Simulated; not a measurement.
# Co2MoB4, a composed functional: a self-consistent calculation at fixed positions

Program: an electronic-structure code (development build), plane waves with its own PAW datasets. The cell is strained, with displaced atoms. It was generated, and needn't be a real material.

## Input

Lengths are in Å, energies in eV and positions fractional. Keys for the starting density, mixing and convergence are left out.

```yaml
crystal:
  lattice:
    - [0.030263, 0.036224, 3.055095]
    - [3.134952, 0.030377, 0.030875]
    - [1.614351, 6.526979, -1.436672]
  atoms:
    - { symbol: Co, position: [0.174668, 0.819532, 0.36457] }
    - { symbol: Co, position: [0.827478, 0.175111, 0.635655] }
    - { symbol: Mo, position: [0.498949, 0.009842, 0.002337] }
    - { symbol: B, position: [0.371288, 0.628021, 0.742995] }
    - { symbol: B, position: [0.611421, 0.37692, 0.244196] }
    - { symbol: B, position: [0.94737, 0.550661, 0.898507] }
    - { symbol: B, position: [0.055436, 0.440077, 0.103491] }
kpoints:
  mp_grid: { grid: [4, 4, 2], shift: [0, 0, 0] }
magnetization:
  spin_polarized: false
scf:
  occupations: { method: methfessel_paxton, width: 0.026 }
hamiltonian:
  pseudopotentials: { kind: paw }
  xc:
    exchange: pbe
    correlation: pbe
    exx: { coeff: 0.235, omega: 0.289 }
basis:
  ecutwfc: 420
```

## Result

The hybrid ran on the mesh above. Its free energy and density were then corrected to a 6×6×3 mesh, by adding the change that a PBE run showed between the two meshes.

- Free energy: -15827.4889 eV per cell, -2261.0698 eV per atom (its zero depends on the PAW datasets)
- Valence electrons: 60
- k-points at the start of the run: 20
- Spin: not polarised

Electrons near each atom are the smooth valence density's integral over a sphere (radii in Å: Co 1.39, Mo 1.40, B 1.15). The spheres may overlap, only waves up to 11 Å⁻¹ are summed, and the values aren't ionic charges.

| Atom | Electrons |
|---|---|
| Co 1 | 16.75 |
| Co 2 | 16.77 |
| Mo 3 | 13.35 |
| B 4 | 3.07 |
| B 5 | 3.19 |
| B 6 | 4.00 |
| B 7 | 4.08 |

Long-wave Fourier components of the smooth valence density, as its integral over the cell times exp(-iG·r), in electrons:

| h k l | d, Å | Re | Im |
|---|---|---|---|
| 0 0 1 | 6.528 | -4.71 | -0.20 |
| 0 0 2 | 3.264 | 2.74 | -0.52 |
| 0 1 1 | 3.061 | 12.9 | -0.56 |
| 0 1 0 | 3.034 | 14.2 | -0.37 |
| 1 0 0 | 2.989 | 4.74 | -0.27 |
| 1 0 -1 | 2.959 | 2.43 | -0.27 |
| 0 1 2 | 2.566 | -15.5 | -0.85 |
| 1 0 1 | 2.527 | -25.9 | 0.35 |
| 0 1 -1 | 2.521 | -15.7 | -0.84 |
| 1 0 -2 | 2.473 | -24.7 | -0.15 |
| 1 1 0 | 2.209 | 15.3 | 0.54 |
| 0 0 3 | 2.176 | 21.6 | -0.26 |
| 1 -1 -1 | 2.166 | 15.1 | -0.80 |
| 1 1 1 | 2.112 | -18.6 | 0.21 |

This state isn't known to be the ground state.
